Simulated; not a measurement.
# YGe2Rh2, r2SCAN +U: a self-consistent calculation at fixed positions

Program: an electronic-structure code (development build), plane waves with its own PAW datasets. The cell matches entry 1538025 of the Crystallography Open Database, at 0.992 times its volume per atom.

## Input

Lengths are in Å, energies in eV and positions fractional. Keys for the starting density, mixing and convergence are left out.

```yaml
crystal:
  lattice:
    - [0.0, 4.092505, 0.0]
    - [4.092505, 0.0, 0.0]
    - [2.046253, 2.046253, -5.090446]
  atoms:
    - { symbol: "Y", position: [0.0, 0.0, 0.0] }
    - { symbol: Ge, position: [0.378, 0.378, 0.244] }
    - { symbol: Ge, position: [0.622, 0.622, 0.756] }
    - { symbol: Rh, position: [0.75, 0.25, 0.5] }
    - { symbol: Rh, position: [0.25, 0.75, 0.5] }
kpoints:
  mp_grid: { grid: [5, 5, 4], shift: [0.5, 0.5, 0.5] }
magnetization:
  spin_polarized: false
scf:
  occupations: { method: fermi_dirac }
  lower_state_search: "off"
hamiltonian:
  pseudopotentials: { kind: paw }
  xc: r2scan
  hubbard:
    projectors: all-electron-ortho-atomic
    sites: [{ species: "Y", l: d, u_eff: 1.27 }]
basis:
  ecutwfc: 500
```

## Result

- Free energy: -25299.8946 eV per cell, -5059.9789 eV per atom (its zero depends on the PAW datasets)
- Energy extrapolated to zero smearing: -25299.8540 eV per cell
- Valence electrons: 73
- k-points at the start of the run: 30
- Spin: not polarised

Electrons near each atom are the smooth valence density's integral over a sphere (radii in Å: Y 1.40, Ge 1.40, Rh 1.40). The spheres may overlap, only waves up to 11 Å⁻¹ are summed, and the values aren't ionic charges.

| Atom | Electrons |
|---|---|
| Y 1 | 8.81 |
| Ge 2 | 13.49 |
| Ge 3 | 13.49 |
| Rh 4 | 16.58 |
| Rh 5 | 16.58 |

Eigenvalues of the Hubbard occupation matrices (for one spin):

- Y 1 4d: 0.13 0.18 0.21 0.22 0.22

Long-wave Fourier components of the smooth valence density, as its integral over the cell times exp(-iG·r), in electrons:

| h k l | d, Å | Re | Im |
|---|---|---|---|
| 0 0 1 | 5.090 | -19.8 | 0.00 |
| 0 1 0 | 3.797 | -9.15 | 0.00 |
| 1 0 0 | 3.797 | -9.15 | 0.00 |
| 1 0 1 | 3.797 | -9.15 | 0.00 |
| 0 1 1 | 3.797 | -9.15 | 0.00 |
| 1 1 1 | 2.894 | 3.05 | 0.00 |
| 1 -1 0 | 2.894 | 3.05 | 0.00 |
| 0 1 -1 | 2.612 | 16.2 | 0.00 |
| 0 1 2 | 2.612 | 16.2 | 0.00 |
| 1 0 2 | 2.612 | 16.2 | 0.00 |
| 1 0 -1 | 2.612 | 16.2 | 0.00 |
| 0 0 2 | 2.545 | 4.88 | 0.00 |
| 1 1 0 | 2.516 | 22.9 | 0.00 |
| 1 1 2 | 2.516 | 22.9 | 0.00 |

This state isn't known to be the ground state.
